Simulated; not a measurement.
# Sr2ReO6Co, r2SCAN: a self-consistent calculation at fixed positions

Program: an electronic-structure code (development build), plane waves with its own PAW datasets. The cell is a known structure type with other elements put in, at an estimated volume. It was generated, and needn't be a real material.

## Input

Lengths are in Å, energies in eV and positions fractional. Keys for the starting density, mixing and convergence are left out.

```yaml
crystal:
  lattice:
    - [0.0, 3.87742756, 3.87742756]
    - [3.87742756, 0.0, 3.87742756]
    - [3.87742756, 3.87742756, 0.0]
  atoms:
    - { symbol: Sr, position: [0.25, 0.25, 0.25] }
    - { symbol: Sr, position: [0.75, 0.75, 0.75] }
    - { symbol: Re, position: [0.0, 0.0, 0.0] }
    - { symbol: O, position: [0.7575, 0.2425, 0.2425] }
    - { symbol: O, position: [0.2425, 0.7575, 0.2425] }
    - { symbol: O, position: [0.2425, 0.7575, 0.7575] }
    - { symbol: O, position: [0.7575, 0.2425, 0.7575] }
    - { symbol: O, position: [0.2425, 0.2425, 0.7575] }
    - { symbol: O, position: [0.7575, 0.7575, 0.2425] }
    - { symbol: Co, position: [0.5, 0.5, 0.5] }
kpoints:
  mp_grid: { grid: [4, 4, 4], shift: [0.0, 0.0, 0.0] }
magnetization:
  spin_polarized: false
scf:
  occupations: { method: fermi_dirac }
  lower_state_search: "off"
hamiltonian:
  pseudopotentials: { kind: paw }
  xc: r2scan
basis:
  ecutwfc: 500
```

## Result

- Free energy: -26540.4453 eV per cell, -2654.0445 eV per atom (its zero depends on the PAW datasets)
- Energy extrapolated to zero smearing: -26540.2818 eV per cell
- Valence electrons: 88
- k-points at the start of the run: 8
- Spin: not polarised

Electrons near each atom are the smooth valence density's integral over a sphere (radii in Å: Sr 1.40, Re 1.40, O 0.95, Co 1.39). The spheres may overlap, only waves up to 11 Å⁻¹ are summed, and the values aren't ionic charges.

| Atom | Electrons |
|---|---|
| Sr 1 | 8.04 |
| Sr 2 | 8.04 |
| Re 3 | 15.16 |
| O 4 | 5.82 |
| O 5 | 5.82 |
| O 6 | 5.82 |
| O 7 | 5.82 |
| O 8 | 5.82 |
| O 9 | 5.82 |
| Co 10 | 17.18 |

Long-wave Fourier components of the smooth valence density, as its integral over the cell times exp(-iG·r), in electrons:

| h k l | d, Å | Re | Im |
|---|---|---|---|
| 0 0 1 | 4.477 | -2.11 | 0.00 |
| 0 1 0 | 4.477 | -2.11 | 0.00 |
| 1 0 0 | 4.477 | -2.11 | 0.00 |
| 1 1 1 | 4.477 | -2.11 | 0.00 |
| 0 1 1 | 3.877 | 22.2 | 0.00 |
| 1 0 1 | 3.877 | 22.2 | 0.00 |
| 1 1 0 | 3.877 | 22.2 | 0.00 |
| 0 1 -1 | 2.742 | 19.0 | 0.00 |
| 1 0 -1 | 2.742 | 19.0 | 0.00 |
| 1 1 2 | 2.742 | 19.0 | 0.00 |
| 1 -1 0 | 2.742 | 19.0 | 0.00 |
| 1 2 1 | 2.742 | 19.0 | 0.00 |
| 2 1 1 | 2.742 | 19.0 | 0.00 |
| 0 1 2 | 2.338 | -5.27 | 0.00 |

This state isn't known to be the ground state.
